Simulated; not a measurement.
# Na2Au2O4, r2SCAN: a self-consistent calculation at fixed positions

Program: an electronic-structure code (development build), plane waves with its own PAW datasets. The cell is strained, with displaced atoms. It was generated, and needn't be a real material.

## Input

Lengths are in Å, energies in eV and positions fractional. Keys for the starting density, mixing and convergence are left out.

```yaml
crystal:
  lattice:
    - [3.985706, -0.032226, -0.013309]
    - [2.039894, -5.730221, -0.025664]
    - [0.019422, -0.019004, -5.745213]
  atoms:
    - { symbol: Na, position: [0.322233, 0.381244, 0.74078] }
    - { symbol: Na, position: [0.675065, 0.647303, 0.245394] }
    - { symbol: Au, position: [0.966076, 0.042904, 0.748532] }
    - { symbol: Au, position: [0.031784, 0.968193, 0.247246] }
    - { symbol: O, position: [0.114901, 0.759537, 0.99409] }
    - { symbol: O, position: [0.899984, 0.225674, 0.51852] }
    - { symbol: O, position: [0.870919, 0.245537, 0.995525] }
    - { symbol: O, position: [0.118231, 0.767094, 0.51347] }
kpoints:
  mp_grid: { grid: [5, 3, 3], shift: [0.5, 0.5, 0.5] }
magnetization:
  spin_polarized: false
scf:
  occupations: { method: fermi_dirac, width: 0.0298 }
  lower_state_search: "off"
hamiltonian:
  pseudopotentials: { kind: paw }
  xc: r2scan
basis:
  ecutwfc: 500
```

## Result

- Free energy: -31571.5122 eV per cell, -3946.4390 eV per atom (its zero depends on the PAW datasets)
- Energy extrapolated to zero smearing: -31571.5122 eV per cell
- Valence electrons: 80
- k-points at the start of the run: 23
- Spin: not polarised

Electrons near each atom are the smooth valence density's integral over a sphere (radii in Å: Na 1.40, Au 1.40, O 0.95). The spheres may overlap, only waves up to 11 Å⁻¹ are summed, and the values aren't ionic charges.

| Atom | Electrons |
|---|---|
| Na 1 | 8.29 |
| Na 2 | 8.29 |
| Au 3 | 19.05 |
| Au 4 | 18.37 |
| O 5 | 5.69 |
| O 6 | 5.92 |
| O 7 | 5.72 |
| O 8 | 5.69 |

Long-wave Fourier components of the smooth valence density, as the integral over the cell of the density times exp(-iG·r), in electrons:

| h k l | d, Å | Re | Im |
|---|---|---|---|
| 0 0 1 | 5.745 | 0.00 | 1.49 |
| 0 1 0 | 5.713 | 22.8 | -0.07 |
| 0 1 1 | 4.064 | 17.0 | -0.58 |
| 0 1 -1 | 4.038 | -18.1 | 1.56 |
| 1 1 0 | 3.782 | 36.5 | -0.36 |
| 1 0 0 | 3.744 | 35.0 | -0.01 |
| 1 1 1 | 3.171 | -11.7 | 1.74 |
| 1 1 -1 | 3.147 | 11.9 | -1.98 |
| 1 0 1 | 3.143 | 6.86 | 2.12 |
| 1 0 -1 | 3.131 | -7.42 | 0.19 |
| 0 0 2 | 2.873 | -18.0 | -2.92 |
| 0 2 0 | 2.857 | 1.32 | -1.24 |
| 1 2 0 | 2.776 | 22.1 | -3.38 |
| 1 -1 0 | 2.731 | 21.4 | 2.03 |

This state isn't known to be the ground state.
